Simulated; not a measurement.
# F12Sn2Ba, r2SCAN: a self-consistent calculation at fixed positions

Program: an electronic-structure code (development build), plane waves with its own PAW datasets. The cell is a slab in vacuum. It was generated, and needn't be a real material.

## Input

Lengths are in Å, energies in eV and positions fractional. Keys for the starting density, mixing and convergence are left out.

```yaml
crystal:
  lattice:
    - [8.911046, 0.0, 0.0]
    - [-1.219091, -4.823805, 0.0]
    - [0.0, 0.0, 20.37895803]
  atoms:
    - { symbol: F, position: [0.362506, 0.073334, 0.58290311] }
    - { symbol: Sn, position: [0.315351, 0.987406, 0.51402329] }
    - { symbol: Sn, position: [0.852548, 0.795961, 0.43897205] }
    - { symbol: F, position: [0.611602, 0.216437, 0.56038175] }
    - { symbol: F, position: [0.428917, 0.23155, 0.48751311] }
    - { symbol: F, position: [0.9863, 0.07265, 0.41709689] }
    - { symbol: F, position: [0.738624, 0.978024, 0.447739] }
    - { symbol: F, position: [0.70794, 0.473617, 0.45440028] }
    - { symbol: F, position: [0.172628, 0.702247, 0.52235776] }
    - { symbol: F, position: [0.246301, 0.946632, 0.42578567] }
    - { symbol: F, position: [0.017241, 0.61231, 0.4309881] }
    - { symbol: F, position: [0.161117, 0.21339, 0.51759665] }
    - { symbol: F, position: [0.915337, 0.831085, 0.52149153] }
    - { symbol: Ba, position: [0.872773, 0.328768, 0.52575081] }
    - { symbol: F, position: [0.434473, 0.790824, 0.49077692] }
kpoints:
  mp_grid: { grid: [2, 4, 1], shift: [0.5, 0.0, 0.0] }
magnetization:
  spin_polarized: false
scf:
  occupations: { method: fermi_dirac }
  lower_state_search: "off"
hamiltonian:
  pseudopotentials: { kind: paw }
  xc: r2scan
efield:
  axis: 3
  dipole_correction: true
  amplitude: 0.247
basis:
  ecutwfc: 500
```

## Result

- Free energy: -27735.2459 eV per cell, -1849.0164 eV per atom (its zero depends on the PAW datasets)
- Energy extrapolated to zero smearing: -27735.0684 eV per cell
- Valence electrons: 122
- k-points at the start of the run: 4
- Spin: not polarised

Electrons near each atom are the smooth valence density's integral over a sphere (radii in Å: F 0.96, Sn 1.40, Ba 1.40). The spheres may overlap, only waves up to 11 Å⁻¹ are summed, and the values aren't ionic charges.

| Atom | Electrons |
|---|---|
| F 1 | 7.19 |
| Sn 2 | 18.44 |
| Sn 3 | 16.21 |
| F 4 | 6.59 |
| F 5 | 7.18 |
| F 6 | 6.99 |
| F 7 | 7.20 |
| F 8 | 6.86 |
| F 9 | 6.91 |
| F 10 | 6.68 |
| F 11 | 6.78 |
| F 12 | 6.73 |
| F 13 | 6.94 |
| Ba 14 | 7.52 |
| F 15 | 6.93 |

Long-wave Fourier components of the smooth valence density, as its integral over the cell times exp(-iG·r), in electrons:

| h k l | d, Å | Re | Im |
|---|---|---|---|
| 0 0 1 | 20.379 | -115 | -8.42 |
| 0 0 2 | 10.190 | 96.0 | 14.7 |
| 1 0 0 | 8.639 | 10.4 | -4.20 |
| 1 0 1 | 7.954 | -2.89 | -5.33 |
| 1 0 -1 | 7.954 | -15.2 | 14.1 |
| 0 0 3 | 6.793 | -69.3 | -17.3 |
| 1 0 2 | 6.590 | -5.90 | 11.4 |
| 1 0 -2 | 6.590 | 16.9 | -21.5 |
| 1 0 3 | 5.340 | 14.3 | -11.9 |
| 1 0 -3 | 5.340 | -15.6 | 24.6 |
| 0 0 4 | 5.095 | 40.7 | 15.6 |
| 0 1 0 | 4.824 | 29.8 | 4.90 |
| 1 -1 0 | 4.734 | -4.92 | -31.1 |
| 0 1 1 | 4.694 | -19.1 | -5.72 |

This state isn't known to be the ground state.
